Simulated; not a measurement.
# O2Cs2Cu2, PBE0: a self-consistent calculation at fixed positions

Program: an electronic-structure code (development build), plane waves with its own PAW datasets. The cell is strained, with displaced atoms. It was generated, and needn't be a real material.

## Input

Lengths are in Å, energies in eV and positions fractional. Keys for the starting density, mixing and convergence are left out.

```yaml
crystal:
  lattice:
    - [-5.130738, 0.014538, 0.001453]
    - [-0.001685, 0.024623, 5.976555]
    - [-0.015475, 5.203672, 3.009644]
  atoms:
    - { symbol: O, position: [0.762951, 0.134346, 0.737214], spin: 0.0 }
    - { symbol: O, position: [0.258737, 0.873988, 0.262585], spin: 0.0 }
    - { symbol: Cs, position: [0.769983, 0.670741, 0.673461], spin: 0.0 }
    - { symbol: Cs, position: [0.252694, 0.328327, 0.329972], spin: 0.0 }
    - { symbol: Cu, position: [0.028798, 0.009787, 0.999811], spin: 1.0 }
    - { symbol: Cu, position: [0.517139, 0.001216, 0.001986], spin: 1.0 }
kpoints:
  mp_grid: { grid: [2, 2, 2], shift: [0, 0, 0] }
magnetization:
  spin_polarized: true
scf:
  occupations: { method: fermi_dirac }
hamiltonian:
  pseudopotentials: { kind: paw }
  xc: pbe0
basis:
  ecutwfc: 420
```

## Result

The hybrid ran on the mesh above. Its free energy and density were then corrected to a 4×4×4 mesh, by adding the change that a PBE run showed between the two meshes.

- Free energy: -25733.1862 eV per cell, -4288.8644 eV per atom (its zero depends on the PAW datasets)
- Valence electrons: 68
- k-points at the start of the run: 8
- Spin: collinear, with every site's spin moment under 0.01 μB

Electrons near each atom are the smooth valence density's integral over a sphere (radii in Å: O 0.95, Cs 1.40, Cu 1.40). The spheres may overlap, only waves up to 11 Å⁻¹ are summed, and the values aren't ionic charges.

| Atom | Electrons |
|---|---|
| O 1 | 5.62 |
| O 2 | 5.66 |
| Cs 3 | 6.71 |
| Cs 4 | 6.71 |
| Cu 5 | 19.05 |
| Cu 6 | 19.00 |

Long-wave Fourier components of the smooth valence density, as the integral over the cell of the density times exp(-iG·r), in electrons:

| h k l | d, Å | Re | Im |
|---|---|---|---|
| 0 1 1 | 5.198 | 35.5 | -1.52 |
| 0 0 1 | 5.191 | 27.7 | -0.12 |
| 0 1 0 | 5.161 | 36.5 | -1.42 |
| 1 0 0 | 5.131 | 0.61 | -1.29 |
| 1 0 1 | 3.659 | -17.9 | 0.38 |
| 1 1 1 | 3.658 | -1.03 | -1.60 |
| 1 -1 -1 | 3.646 | 0.36 | -0.39 |
| 1 -1 0 | 3.643 | -0.27 | -0.52 |
| 1 0 -1 | 3.639 | 17.1 | -2.49 |
| 1 1 0 | 3.634 | -0.39 | -2.15 |
| 0 1 2 | 3.006 | 27.8 | -1.27 |
| 0 2 1 | 2.988 | 43.8 | -2.67 |
| 0 1 -1 | 2.984 | 27.8 | -0.58 |
| 1 1 2 | 2.599 | -4.42 | -0.96 |

This state isn't known to be the ground state.
